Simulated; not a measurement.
# Bi2O9PbCd2, a composed functional: a self-consistent calculation at fixed positions

Program: an electronic-structure code (development build), plane waves with its own PAW datasets. The cell is a known structure type with other elements put in, at an estimated volume. It was generated, and needn't be a real material.

## Input

Lengths are in Å, energies in eV and positions fractional. Keys for the starting density, mixing and convergence are left out.

```yaml
crystal:
  lattice:
    - [-2.825305, 2.830964, 0.0]
    - [2.825305, 0.0, 13.133655]
    - [2.825305, 2.830964, 0.0]
  atoms:
    - { symbol: Bi, position: [0.202, 0.404, 0.798] }
    - { symbol: Bi, position: [0.798, 0.596, 0.202] }
    - { symbol: O, position: [0.25, 0.5, 0.25] }
    - { symbol: O, position: [0.5, 0.0, 0.5] }
    - { symbol: Pb, position: [0.0, 0.0, 0.0] }
    - { symbol: O, position: [0.088, 0.176, 0.412] }
    - { symbol: O, position: [0.412, 0.824, 0.088] }
    - { symbol: Cd, position: [0.412, 0.824, 0.588] }
    - { symbol: Cd, position: [0.588, 0.176, 0.412] }
    - { symbol: O, position: [0.324, 0.648, 0.676] }
    - { symbol: O, position: [0.676, 0.352, 0.324] }
    - { symbol: O, position: [0.912, 0.824, 0.588] }
    - { symbol: O, position: [0.588, 0.176, 0.912] }
    - { symbol: O, position: [0.75, 0.5, 0.75] }
kpoints:
  mp_grid: { grid: [5, 2, 5], shift: [0.0, 0.5, 0.0] }
magnetization:
  spin_polarized: false
scf:
  occupations: { method: cold, width: 0.082 }
  lower_state_search: "off"
hamiltonian:
  pseudopotentials: { kind: paw }
  xc: { exchange: r2scan, correlation: pbesol }
basis:
  ecutwfc: 500
```

## Result

- Free energy: -58450.9854 eV per cell, -4175.0704 eV per atom (its zero depends on the PAW datasets)
- Energy extrapolated to zero smearing: -58450.9784 eV per cell
- Valence electrons: 138
- k-points at the start of the run: 15
- Spin: not polarised

Electrons near each atom are the smooth valence density's integral over a sphere (radii in Å: Bi 1.40, O 0.95, Pb 1.40, Cd 1.40). The spheres may overlap, only waves up to 11 Å⁻¹ are summed, and the values aren't ionic charges.

| Atom | Electrons |
|---|---|
| Bi 1 | 12.41 |
| Bi 2 | 12.41 |
| O 3 | 5.64 |
| O 4 | 5.50 |
| Pb 5 | 11.63 |
| O 6 | 5.58 |
| O 7 | 5.58 |
| Cd 8 | 19.24 |
| Cd 9 | 19.24 |
| O 10 | 5.41 |
| O 11 | 5.41 |
| O 12 | 5.58 |
| O 13 | 5.58 |
| O 14 | 5.64 |

Long-wave Fourier components of the smooth valence density, as its integral over the cell times exp(-iG·r), in electrons:

| h k l | d, Å | Re | Im |
|---|---|---|---|
| 0 1 0 | 13.134 | 4.87 | 0.00 |
| 0 2 0 | 6.567 | -0.62 | 0.00 |
| 0 3 0 | 4.378 | -33.0 | 0.00 |
| 1 0 0 | 3.954 | -20.9 | 0.00 |
| 1 -1 0 | 3.954 | -20.9 | 0.00 |
| 0 0 1 | 3.954 | -20.9 | 0.00 |
| 0 1 1 | 3.954 | -20.9 | 0.00 |
| 0 1 -1 | 3.638 | 1.57 | 0.00 |
| 0 2 1 | 3.638 | 1.57 | 0.00 |
| 1 1 0 | 3.638 | 1.57 | 0.00 |
| 1 -2 0 | 3.638 | 1.57 | 0.00 |
| 0 4 0 | 3.283 | -11.7 | 0.00 |
| 0 2 -1 | 3.182 | 38.5 | 0.00 |
| 0 3 1 | 3.182 | 38.5 | 0.00 |

This state isn't known to be the ground state.
